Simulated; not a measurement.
# TmRh3Os, PBE: a self-consistent calculation at fixed positions

Program: an electronic-structure code (development build), plane waves with its own PAW datasets. The cell is a known structure type with other elements put in, at an estimated volume. It was generated, and needn't be a real material.

## Input

Lengths are in Å, energies in eV and positions fractional. Keys for the starting density, mixing and convergence are left out.

```yaml
crystal:
  lattice:
    - [4.325802, 0.0, 0.0]
    - [0.0, 4.325802, 0.0]
    - [0.0, 0.0, 4.325802]
  atoms:
    - { symbol: Tm, position: [0.0, 0.0, 0.0] }
    - { symbol: Rh, position: [0.0, 0.5, 0.5] }
    - { symbol: Rh, position: [0.5, 0.0, 0.5] }
    - { symbol: Rh, position: [0.5, 0.5, 0.0] }
    - { symbol: Os, position: [0.5, 0.5, 0.5] }
kpoints:
  mp_grid: { grid: [4, 4, 4], shift: [0.0, 0.0, 0.0] }
magnetization:
  spin_polarized: false
scf:
  occupations: { method: fermi_dirac }
  lower_state_search: "off"
hamiltonian:
  pseudopotentials: { kind: paw }
  xc: pbe
basis:
  ecutwfc: 420
```

## Result

- Free energy: -43498.0597 eV per cell, -8699.6119 eV per atom (its zero depends on the PAW datasets)
- Energy extrapolated to zero smearing: -43497.8245 eV per cell
- Valence electrons: 90
- k-points at the start of the run: 10
- Spin: not polarised

Electrons near each atom are the smooth valence density's integral over a sphere (radii in Å: Tm 1.40, Rh 1.40, Os 1.40). The spheres may overlap, only waves up to 11 Å⁻¹ are summed, and the values aren't ionic charges.

| Atom | Electrons |
|---|---|
| Tm 1 | 20.95 |
| Rh 2 | 17.09 |
| Rh 3 | 17.09 |
| Rh 4 | 17.09 |
| Os 5 | 16.95 |

Long-wave Fourier components of the smooth valence density, as its integral over the cell times exp(-iG·r), in electrons:

| h k l | d, Å | Re | Im |
|---|---|---|---|
| 0 0 1 | 4.326 | -6.72 | 0.00 |
| 0 1 0 | 4.326 | -6.72 | 0.00 |
| 1 0 0 | 4.326 | -6.72 | 0.00 |
| 0 1 1 | 3.059 | 14.2 | 0.00 |
| 0 1 -1 | 3.059 | 14.2 | 0.00 |
| 1 0 1 | 3.059 | 14.2 | 0.00 |
| 1 0 -1 | 3.059 | 14.2 | 0.00 |
| 1 1 0 | 3.059 | 14.2 | 0.00 |
| 1 -1 0 | 3.059 | 14.2 | 0.00 |
| 1 1 1 | 2.498 | 33.6 | 0.00 |
| 1 1 -1 | 2.498 | 33.6 | 0.00 |
| 1 -1 1 | 2.498 | 33.6 | 0.00 |
| 1 -1 -1 | 2.498 | 33.6 | 0.00 |
| 0 0 2 | 2.163 | 40.9 | 0.00 |

This state isn't known to be the ground state.
